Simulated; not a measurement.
# BaNGeH, a composed functional: a self-consistent calculation at fixed positions

Program: an electronic-structure code (development build), plane waves with its own PAW datasets. The cell is a known structure type with other elements put in, then strained and with its atoms displaced. It was generated, and needn't be a real material.

## Input

Lengths are in Å, energies in eV and positions fractional. Keys for the starting density, mixing and convergence are left out.

```yaml
crystal:
  lattice:
    - [2.071328, 3.566809, 0.037003]
    - [-2.154009, 3.614545, 0.016934]
    - [0.024093, 0.037385, 4.978403]
  atoms:
    - { symbol: Ba, position: [0.975463, 0.001294, 0.007172] }
    - { symbol: "N", position: [0.667417, 0.661259, 0.53414] }
    - { symbol: Ge, position: [0.336736, 0.302256, 0.451281] }
    - { symbol: H, position: [0.690886, 0.634199, 0.86296] }
kpoints:
  mp_grid: { grid: [5, 5, 4], shift: [0.0, 0.5, 0.0] }
magnetization:
  spin_polarized: false
scf:
  occupations: { method: fermi_dirac, width: 0.0482 }
  lower_state_search: "off"
hamiltonian:
  pseudopotentials: { kind: paw }
  xc: { exchange: rpbe, correlation: lyp }
basis:
  ecutwfc: 420
```

## Result

- Free energy: -10655.0349 eV per cell, -2663.7587 eV per atom (its zero depends on the PAW datasets)
- Energy extrapolated to zero smearing: -10655.0269 eV per cell
- Valence electrons: 30
- k-points at the start of the run: 51
- Spin: not polarised

Electrons near each atom are the smooth valence density's integral over a sphere (radii in Å: Ba 1.40, N 1.02, Ge 1.40, H 0.66). The spheres may overlap, only waves up to 11 Å⁻¹ are summed, and the values aren't ionic charges.

| Atom | Electrons |
|---|---|
| Ba 1 | 7.43 |
| N 2 | 4.43 |
| Ge 3 | 12.68 |
| H 4 | 0.62 |

Long-wave Fourier components of the smooth valence density, as its integral over the cell times exp(-iG·r), in electrons:

| h k l | d, Å | Re | Im |
|---|---|---|---|
| 0 0 1 | 4.978 | -8.61 | -2.30 |
| 0 1 0 | 3.678 | -1.40 | -6.31 |
| 1 0 0 | 3.605 | -3.25 | -4.32 |
| 1 1 0 | 3.590 | -4.55 | 4.73 |
| 0 1 -1 | 2.959 | 11.4 | 6.09 |
| 0 1 1 | 2.957 | 3.96 | 6.27 |
| 1 0 1 | 2.942 | 5.90 | 6.73 |
| 1 1 1 | 2.933 | 13.7 | -2.88 |
| 1 0 -1 | 2.898 | 12.8 | 4.99 |
| 1 1 -1 | 2.891 | 6.96 | -5.20 |
| 0 0 2 | 2.489 | 11.6 | 4.04 |
| 1 -1 0 | 2.112 | 11.3 | -1.71 |
| 1 2 0 | 2.103 | 10.9 | 3.20 |
| 1 0 2 | 2.064 | 1.05 | -5.40 |

This state isn't known to be the ground state.
